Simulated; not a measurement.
# TmOPd3, PBE0: a self-consistent calculation at fixed positions

Program: an electronic-structure code (development build), plane waves with its own PAW datasets. The cell is a known structure type with other elements put in, at an estimated volume. It was generated, and needn't be a real material.

## Input

Lengths are in Å, energies in eV and positions fractional. Keys for the starting density, mixing and convergence are left out.

```yaml
crystal:
  lattice:
    - [4.068303, 0.0, 0.0]
    - [0.0, 4.068303, 0.0]
    - [0.0, 0.0, 4.068303]
  atoms:
    - { symbol: Tm, position: [0.0, 0.0, 0.0] }
    - { symbol: O, position: [0.5, 0.5, 0.5] }
    - { symbol: Pd, position: [0.0, 0.5, 0.5] }
    - { symbol: Pd, position: [0.5, 0.0, 0.5] }
    - { symbol: Pd, position: [0.5, 0.5, 0.0] }
kpoints:
  mp_grid: { grid: [3, 3, 3], shift: [0, 0, 0] }
magnetization:
  spin_polarized: false
scf:
  occupations: { method: gaussian, width: 0.0802 }
hamiltonian:
  pseudopotentials: { kind: paw }
  xc: pbe0
basis:
  ecutwfc: 420
```

## Result

The hybrid ran on the mesh above. Its free energy and density were then corrected to a 5×5×5 mesh, by adding the change that a PBE run showed between the two meshes.

- Free energy: -34397.0546 eV per cell, -6879.4109 eV per atom (its zero depends on the PAW datasets)
- Valence electrons: 83
- Spin: not polarised

Electrons near each atom are the smooth valence density's integral over a sphere (radii in Å: Tm 1.40, O 0.95, Pd 1.40). The spheres may overlap, only waves up to 11 Å⁻¹ are summed, and the values aren't ionic charges.

| Atom | Electrons |
|---|---|
| Tm 1 | 21.04 |
| O 2 | 5.87 |
| Pd 3 | 17.71 |
| Pd 4 | 17.71 |
| Pd 5 | 17.71 |

Long-wave Fourier components of the smooth valence density, as its integral over the cell times exp(-iG·r), in electrons:

| h k l | d, Å | Re | Im |
|---|---|---|---|
| 0 0 1 | 4.068 | -0.81 | 0.00 |
| 0 1 0 | 4.068 | -0.81 | 0.00 |
| 1 0 0 | 4.068 | -0.81 | 0.00 |
| 0 1 1 | 2.877 | 8.20 | 0.00 |
| 0 1 -1 | 2.877 | 8.16 | 0.00 |
| 1 0 1 | 2.877 | 8.16 | 0.00 |
| 1 0 -1 | 2.877 | 8.20 | 0.00 |
| 1 1 0 | 2.877 | 8.20 | 0.00 |
| 1 -1 0 | 2.877 | 8.16 | 0.00 |
| 1 1 1 | 2.349 | 37.4 | 0.00 |
| 1 1 -1 | 2.349 | 37.4 | 0.00 |
| 1 -1 1 | 2.349 | 37.4 | 0.00 |
| 1 -1 -1 | 2.349 | 37.4 | 0.00 |
| 0 0 2 | 2.034 | 37.8 | 0.00 |

This state isn't known to be the ground state.
